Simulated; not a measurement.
# PIn, PBE: a self-consistent calculation at fixed positions

Program: an electronic-structure code (development build), plane waves with its own PAW datasets. The cell is a known structure type with other elements put in, at an estimated volume. It was generated, and needn't be a real material.

## Input

Lengths are in Å, energies in eV and positions fractional. Keys for the starting density, mixing and convergence are left out.

```yaml
crystal:
  lattice:
    - [0.0, 2.90194, 2.90194]
    - [2.90194, 0.0, 2.90194]
    - [2.90194, 2.90194, 0.0]
  atoms:
    - { symbol: P, position: [0.0, 0.0, 0.0] }
    - { symbol: In, position: [0.5, 0.5, 0.5] }
kpoints:
  mp_grid: { grid: [5, 5, 5], shift: [0.0, 0.0, 0.0] }
magnetization:
  spin_polarized: false
scf:
  occupations: { method: fermi_dirac, width: 0.0661 }
  lower_state_search: "off"
hamiltonian:
  pseudopotentials: { kind: paw }
  xc: pbe
basis:
  ecutwfc: 420
```

## Result

- Free energy: -6353.3512 eV per cell, -3176.6756 eV per atom (its zero depends on the PAW datasets)
- Energy extrapolated to zero smearing: -6353.3418 eV per cell
- Valence electrons: 18
- k-points at the start of the run: 10
- Spin: not polarised

Electrons near each atom are the smooth valence density's integral over a sphere (radii in Å: P 1.39, In 1.40). The spheres may overlap, only waves up to 11 Å⁻¹ are summed, and the values aren't ionic charges.

| Atom | Electrons |
|---|---|
| P 1 | 4.23 |
| In 2 | 11.27 |

Long-wave Fourier components of the smooth valence density, as its integral over the cell times exp(-iG·r), in electrons:

| h k l | d, Å | Re | Im |
|---|---|---|---|
| 0 0 1 | 3.351 | -6.01 | 0.00 |
| 0 1 0 | 3.351 | -6.01 | 0.00 |
| 1 0 0 | 3.351 | -6.01 | 0.00 |
| 1 1 1 | 3.351 | -6.01 | 0.00 |
| 0 1 1 | 2.902 | 8.90 | 0.00 |
| 1 0 1 | 2.902 | 8.90 | 0.00 |
| 1 1 0 | 2.902 | 8.90 | 0.00 |
| 0 1 -1 | 2.052 | 5.29 | 0.00 |
| 1 0 -1 | 2.052 | 5.29 | 0.00 |
| 1 1 2 | 2.052 | 5.29 | 0.00 |
| 1 2 1 | 2.052 | 5.29 | 0.00 |
| 1 -1 0 | 2.052 | 5.29 | 0.00 |
| 2 1 1 | 2.052 | 5.29 | 0.00 |
| 0 1 2 | 1.750 | -3.88 | 0.00 |

This state isn't known to be the ground state.
